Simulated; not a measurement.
# SeRu, HSE06: a self-consistent calculation at fixed positions

Program: an electronic-structure code (development build), plane waves with its own PAW datasets. The cell is a known structure type with other elements put in, at an estimated volume. It was generated, and needn't be a real material.

## Input

Lengths are in Å, energies in eV and positions fractional. Keys for the starting density, mixing and convergence are left out.

```yaml
crystal:
  lattice:
    - [0.0, 2.588094, 2.588094]
    - [2.588094, 0.0, 2.588094]
    - [2.588094, 2.588094, 0.0]
  atoms:
    - { symbol: Se, position: [0.5, 0.5, 0.5], spin: 0.0 }
    - { symbol: Ru, position: [0.0, 0.0, 0.0], spin: 2.0 }
kpoints:
  mp_grid: { grid: [6, 6, 6], shift: [0, 0, 0] }
magnetization:
  spin_polarized: true
scf:
  occupations: { method: fermi_dirac, width: 0.1296 }
hamiltonian:
  pseudopotentials: { kind: paw }
  xc: hse06
basis:
  ecutwfc: 420
```

## Result

- Free energy: -11350.3022 eV per cell, -5675.1511 eV per atom (its zero depends on the PAW datasets)
- Energy extrapolated to zero smearing: -11350.2701 eV per cell
- Valence electrons: 32
- k-points at the start of the run: 16
- Spin: collinear, with every site's spin moment under 0.01 μB

Electrons near each atom are the smooth valence density's integral over a sphere (radii in Å: Se 1.40, Ru 1.40). The spheres may overlap, only waves up to 11 Å⁻¹ are summed, and the values aren't ionic charges.

| Atom | Electrons |
|---|---|
| Se 1 | 15.20 |
| Ru 2 | 15.14 |

Long-wave Fourier components of the smooth valence density, as its integral over the cell times exp(-iG·r), in electrons:

| h k l | d, Å | Re | Im |
|---|---|---|---|
| 0 0 1 | 2.989 | -1.16 | 0.00 |
| 0 1 0 | 2.989 | -1.16 | 0.00 |
| 1 0 0 | 2.989 | -1.16 | 0.00 |
| 1 1 1 | 2.989 | -1.16 | 0.00 |
| 0 1 1 | 2.588 | 18.0 | 0.00 |
| 1 0 1 | 2.588 | 18.0 | 0.00 |
| 1 1 0 | 2.588 | 18.0 | 0.00 |
| 1 2 1 | 1.830 | 12.1 | 0.00 |
| 2 1 1 | 1.830 | 12.1 | 0.00 |
| 0 1 -1 | 1.830 | 12.1 | 0.00 |
| 1 0 -1 | 1.830 | 12.1 | 0.00 |
| 1 1 2 | 1.830 | 12.1 | 0.00 |
| 1 -1 0 | 1.830 | 12.1 | 0.00 |
| 1 1 -1 | 1.561 | -2.46 | 0.00 |

This state isn't known to be the ground state.
